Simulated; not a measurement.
# BiAgCs2Br6, a composed functional: a self-consistent calculation at fixed positions

Program: an electronic-structure code (development build), plane waves with its own PAW datasets. The cell is strained, with displaced atoms. It was generated, and needn't be a real material.

## Input

Lengths are in Å, energies in eV and positions fractional. Keys for the starting density, mixing and convergence are left out.

```yaml
crystal:
  lattice:
    - [0.108541, 5.426755, 5.334074]
    - [5.611301, 0.041761, 5.400854]
    - [5.530562, 5.412795, 0.1225]
  atoms:
    - { symbol: Bi, position: [0.987648, 0.950782, 0.029265] }
    - { symbol: Ag, position: [0.516518, 0.497212, 0.509304] }
    - { symbol: Cs, position: [0.252929, 0.237872, 0.265501] }
    - { symbol: Cs, position: [0.78636, 0.68754, 0.742636] }
    - { symbol: Br, position: [0.283679, 0.745087, 0.268935] }
    - { symbol: Br, position: [0.257914, 0.755208, 0.745969] }
    - { symbol: Br, position: [0.746174, 0.208995, 0.74305] }
    - { symbol: Br, position: [0.701102, 0.293445, 0.221158] }
    - { symbol: Br, position: [0.231834, 0.292108, 0.732693] }
    - { symbol: Br, position: [0.698132, 0.739494, 0.314728] }
kpoints:
  mp_grid: { grid: [3, 3, 3], shift: [0.5, 0.5, 0.0] }
magnetization:
  spin_polarized: false
scf:
  occupations: { method: fermi_dirac, width: 0.0151 }
  lower_state_search: "off"
hamiltonian:
  pseudopotentials: { kind: paw }
  xc: { exchange: { b88: 0.71, slater: 0.29 }, correlation: lyp }
basis:
  ecutwfc: 420
```

## Result

- Free energy: -47605.5179 eV per cell, -4760.5518 eV per atom (its zero depends on the PAW datasets)
- Energy extrapolated to zero smearing: -47605.5179 eV per cell
- Valence electrons: 94
- k-points at the start of the run: 14
- Spin: not polarised

Electrons near each atom are the smooth valence density's integral over a sphere (radii in Å: Bi 1.40, Ag 1.40, Cs 1.40, Br 1.40). The spheres may overlap, only waves up to 11 Å⁻¹ are summed, and the values aren't ionic charges.

| Atom | Electrons |
|---|---|
| Bi 1 | 12.68 |
| Ag 2 | 18.32 |
| Cs 3 | 6.67 |
| Cs 4 | 6.69 |
| Br 5 | 6.13 |
| Br 6 | 6.15 |
| Br 7 | 6.14 |
| Br 8 | 6.10 |
| Br 9 | 6.12 |
| Br 10 | 6.33 |

Long-wave Fourier components of the smooth valence density, as its integral over the cell times exp(-iG·r), in electrons:

| h k l | d, Å | Re | Im |
|---|---|---|---|
| 1 1 1 | 6.346 | -5.12 | 4.98 |
| 0 1 0 | 6.281 | -9.18 | 3.41 |
| 1 0 0 | 6.180 | -7.70 | 2.13 |
| 0 0 1 | 6.156 | -8.64 | -0.63 |
| 0 1 1 | 5.514 | 26.7 | -2.71 |
| 1 0 1 | 5.399 | 26.0 | 2.48 |
| 1 1 0 | 5.304 | 25.9 | 0.68 |
| 1 2 1 | 3.891 | 22.3 | 8.52 |
| 1 1 2 | 3.867 | 25.0 | -4.94 |
| 1 -1 0 | 3.848 | 24.1 | -4.70 |
| 2 1 1 | 3.803 | 24.2 | -0.56 |
| 0 1 -1 | 3.764 | 23.5 | 4.03 |
| 1 0 -1 | 3.757 | 24.9 | -2.40 |
| 1 2 2 | 3.347 | -11.0 | 4.02 |

This state isn't known to be the ground state.
